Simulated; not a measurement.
# Au2InSmZr3Se6, PBE: a self-consistent calculation at fixed positions

Program: an electronic-structure code (development build), plane waves with its own PAW datasets. The cell is a stack of two films. It was generated, and needn't be a real material.

## Input

Lengths are in Å, energies in eV and positions fractional. Keys for the starting density, mixing and convergence are left out.

```yaml
crystal:
  lattice:
    - [4.435815, -0.004347, 0.013702]
    - [-0.006556, 6.548119, -0.01014]
    - [0.036129, -0.017728, 11.406215]
  atoms:
    - { symbol: Au, position: [0.512862, 0.340715, 0.134595] }
    - { symbol: Au, position: [0.512195, 0.842752, 0.126765] }
    - { symbol: In, position: [0.989268, 0.592777, 0.127778] }
    - { symbol: Sm, position: [0.017948, 0.09001, 0.130461] }
    - { symbol: Zr, position: [0.857686, 0.58663, 0.408346] }
    - { symbol: Zr, position: [0.367169, 0.586358, 0.637308] }
    - { symbol: Zr, position: [0.880148, 0.589852, 0.872686] }
    - { symbol: Se, position: [0.392686, 0.83334, 0.484527] }
    - { symbol: Se, position: [0.864502, 0.839328, 0.718943] }
    - { symbol: Se, position: [0.378764, 0.837129, 0.952744] }
    - { symbol: Se, position: [0.376428, 0.33236, 0.324384] }
    - { symbol: Se, position: [0.886463, 0.329554, 0.560355] }
    - { symbol: Se, position: [0.361384, 0.329909, 0.797927] }
kpoints:
  mp_grid: { grid: [4, 3, 2], shift: [0.0, 0.5, 0.0] }
magnetization:
  spin_polarized: false
scf:
  occupations: { method: fermi_dirac }
  lower_state_search: "off"
hamiltonian:
  pseudopotentials: { kind: paw }
  xc: pbe
basis:
  ecutwfc: 420
```

## Result

- Free energy: -85507.9137 eV per cell, -6577.5318 eV per atom (its zero depends on the PAW datasets)
- Energy extrapolated to zero smearing: -85507.4339 eV per cell
- Valence electrons: 199
- k-points at the start of the run: 14
- Spin: not polarised

Electrons near each atom are the smooth valence density's integral over a sphere (radii in Å: Au 1.40, In 1.40, Sm 1.40, Zr 1.40, Se 1.40). The spheres may overlap, only waves up to 11 Å⁻¹ are summed, and the values aren't ionic charges.

| Atom | Electrons |
|---|---|
| Au 1 | 18.18 |
| Au 2 | 18.40 |
| In 3 | 11.68 |
| Sm 4 | 13.90 |
| Zr 5 | 9.95 |
| Zr 6 | 10.11 |
| Zr 7 | 9.99 |
| Se 8 | 15.15 |
| Se 9 | 15.11 |
| Se 10 | 15.64 |
| Se 11 | 15.25 |
| Se 12 | 15.08 |
| Se 13 | 15.05 |

Long-wave Fourier components of the smooth valence density, as its integral over the cell times exp(-iG·r), in electrons:

| h k l | d, Å | Re | Im |
|---|---|---|---|
| 0 0 1 | 11.406 | 14.5 | -11.3 |
| 0 1 0 | 6.548 | -21.9 | 13.6 |
| 0 0 2 | 5.703 | 1.23 | -32.9 |
| 0 1 -1 | 5.686 | 28.7 | 9.20 |
| 0 1 1 | 5.671 | -0.56 | 3.74 |
| 1 0 0 | 4.436 | -22.1 | -10.5 |
| 0 1 -2 | 4.307 | 10.2 | 30.4 |
| 0 1 2 | 4.294 | 7.53 | 10.2 |
| 1 0 1 | 4.143 | -14.5 | 8.74 |
| 1 0 -1 | 4.125 | -5.87 | -19.7 |
| 0 0 3 | 3.802 | -34.6 | -27.2 |
| 1 -1 0 | 3.676 | 1.74 | -3.90 |
| 1 1 0 | 3.669 | -10.8 | -4.76 |
| 1 0 2 | 3.512 | 11.2 | -7.28 |

This state isn't known to be the ground state.
